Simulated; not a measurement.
# AuGe, a composed functional: a self-consistent calculation at fixed positions

Program: an electronic-structure code (development build), plane waves with its own PAW datasets. The cell is a known structure type with other elements put in, at an estimated volume. It was generated, and needn't be a real material.

## Input

Lengths are in Å, energies in eV and positions fractional. Keys for the starting density, mixing and convergence are left out.

```yaml
crystal:
  lattice:
    - [3.341652, 0.0, 0.0]
    - [0.0, 3.341652, 0.0]
    - [0.0, 0.0, 3.341652]
  atoms:
    - { symbol: Au, position: [0.0, 0.0, 0.0] }
    - { symbol: Ge, position: [0.5, 0.5, 0.5] }
kpoints:
  mp_grid: { grid: [5, 5, 5], shift: [0.0, 0.0, 0.0] }
magnetization:
  spin_polarized: false
scf:
  occupations: { method: gaussian, width: 0.04 }
  lower_state_search: "off"
hamiltonian:
  pseudopotentials: { kind: paw }
  xc: { exchange: { b88: 0.87, rpbe: 0.13 }, correlation: pbe }
basis:
  ecutwfc: 420
```

## Result

- Free energy: -17491.2389 eV per cell, -8745.6194 eV per atom (its zero depends on the PAW datasets)
- Energy extrapolated to zero smearing: -17491.2369 eV per cell
- Valence electrons: 33
- k-points at the start of the run: 10
- Spin: not polarised

Electrons near each atom are the smooth valence density's integral over a sphere (radii in Å: Au 1.40, Ge 1.40). The spheres may overlap, only waves up to 11 Å⁻¹ are summed, and the values aren't ionic charges.

| Atom | Electrons |
|---|---|
| Au 1 | 17.81 |
| Ge 2 | 12.72 |

Long-wave Fourier components of the smooth valence density, as its integral over the cell times exp(-iG·r), in electrons:

| h k l | d, Å | Re | Im |
|---|---|---|---|
| 0 0 1 | 3.342 | 2.58 | 0.00 |
| 0 1 0 | 3.342 | 2.58 | 0.00 |
| 1 0 0 | 3.342 | 2.58 | 0.00 |
| 0 1 1 | 2.363 | 17.3 | 0.00 |
| 0 1 -1 | 2.363 | 17.3 | 0.00 |
| 1 0 1 | 2.363 | 17.3 | 0.00 |
| 1 0 -1 | 2.363 | 17.3 | 0.00 |
| 1 1 0 | 2.363 | 17.3 | 0.00 |
| 1 -1 0 | 2.363 | 17.3 | 0.00 |
| 1 1 1 | 1.929 | -0.48 | 0.00 |
| 1 1 -1 | 1.929 | -0.48 | 0.00 |
| 1 -1 1 | 1.929 | -0.48 | 0.00 |
| 1 -1 -1 | 1.929 | -0.48 | 0.00 |
| 0 0 2 | 1.671 | 11.2 | 0.00 |

This state isn't known to be the ground state.
